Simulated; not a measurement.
# Hg2Tb2, r2SCAN +U: a self-consistent calculation at fixed positions

Program: an electronic-structure code (development build), plane waves with its own PAW datasets. The cell matches entry 1537653 of the Crystallography Open Database, at 1.017 times its volume per atom.

## Input

Lengths are in Å, energies in eV and positions fractional. Keys for the starting density, mixing and convergence are left out.

```yaml
crystal:
  lattice:
    - [7.39797267, 0.0, 0.0]
    - [0.0, 3.69898633, 0.0]
    - [0.0, 0.0, 3.69898633]
  atoms:
    - { symbol: Hg, position: [0.0, 0.0, 0.0] }
    - { symbol: Hg, position: [0.5, 0.0, 0.0] }
    - { symbol: Tb, position: [0.25, 0.5, 0.5], spin: 6.0 }
    - { symbol: Tb, position: [0.75, 0.5, 0.5], spin: 6.0 }
kpoints:
  mp_grid: { grid: [3, 5, 5], shift: [0.0, 0.5, 0.5] }
magnetization:
  spin_polarized: true
scf:
  occupations: { method: fermi_dirac }
hamiltonian:
  pseudopotentials: { kind: paw }
  xc: r2scan
  hubbard:
    projectors: all-electron-ortho-atomic
    sites: [{ species: Tb, l: f, u_eff: 5.13 }]
basis:
  ecutwfc: 500
```

## Result

- Free energy: -47571.5121 eV per cell, -11892.8780 eV per atom (its zero depends on the PAW datasets)
- Energy extrapolated to zero smearing: -47571.4701 eV per cell
- Valence electrons: 78
- k-points at the start of the run: 12
- Spin: collinear
- Total spin moment of the cell: about 13.4 μB

Electrons near each atom are the smooth valence density's integral over a sphere (radii in Å: Hg 1.40, Tb 1.40). The spheres may overlap, only waves up to 11 Å⁻¹ are summed, and the values aren't ionic charges. The spin moments are the program's own, from other spheres that don't overlap.

| Atom | Electrons | Spin moment, μB |
|---|---|---|
| Hg 1 | 18.71 | 0.03 |
| Hg 2 | 18.71 | 0.03 |
| Tb 3 | 16.65 | 6.34 |
| Tb 4 | 16.65 | 6.34 |

Long-wave Fourier components of the smooth valence density, as its integral over the cell times exp(-iG·r), in electrons:

| h k l | d, Å | Re | Im |
|---|---|---|---|
| 2 0 0 | 3.699 | 2.71 | 0.00 |
| 0 0 1 | 3.699 | 2.72 | 0.00 |
| 0 1 0 | 3.699 | 2.72 | 0.00 |
| 2 0 1 | 2.616 | 42.3 | 0.00 |
| 2 0 -1 | 2.616 | 42.3 | 0.00 |
| 2 1 0 | 2.616 | 42.3 | 0.00 |
| 2 -1 0 | 2.616 | 42.3 | 0.00 |
| 0 1 1 | 2.616 | 42.3 | 0.00 |
| 0 1 -1 | 2.616 | 42.3 | 0.00 |
| 2 1 1 | 2.136 | 0.36 | 0.00 |
| 2 1 -1 | 2.136 | 0.36 | 0.00 |
| 2 -1 1 | 2.136 | 0.36 | 0.00 |
| 2 -1 -1 | 2.136 | 0.36 | 0.00 |
| 4 0 0 | 1.849 | 27.1 | 0.00 |

This state isn't known to be the ground state. An open f shell has many self-consistent states, and a run often ends in a higher one.
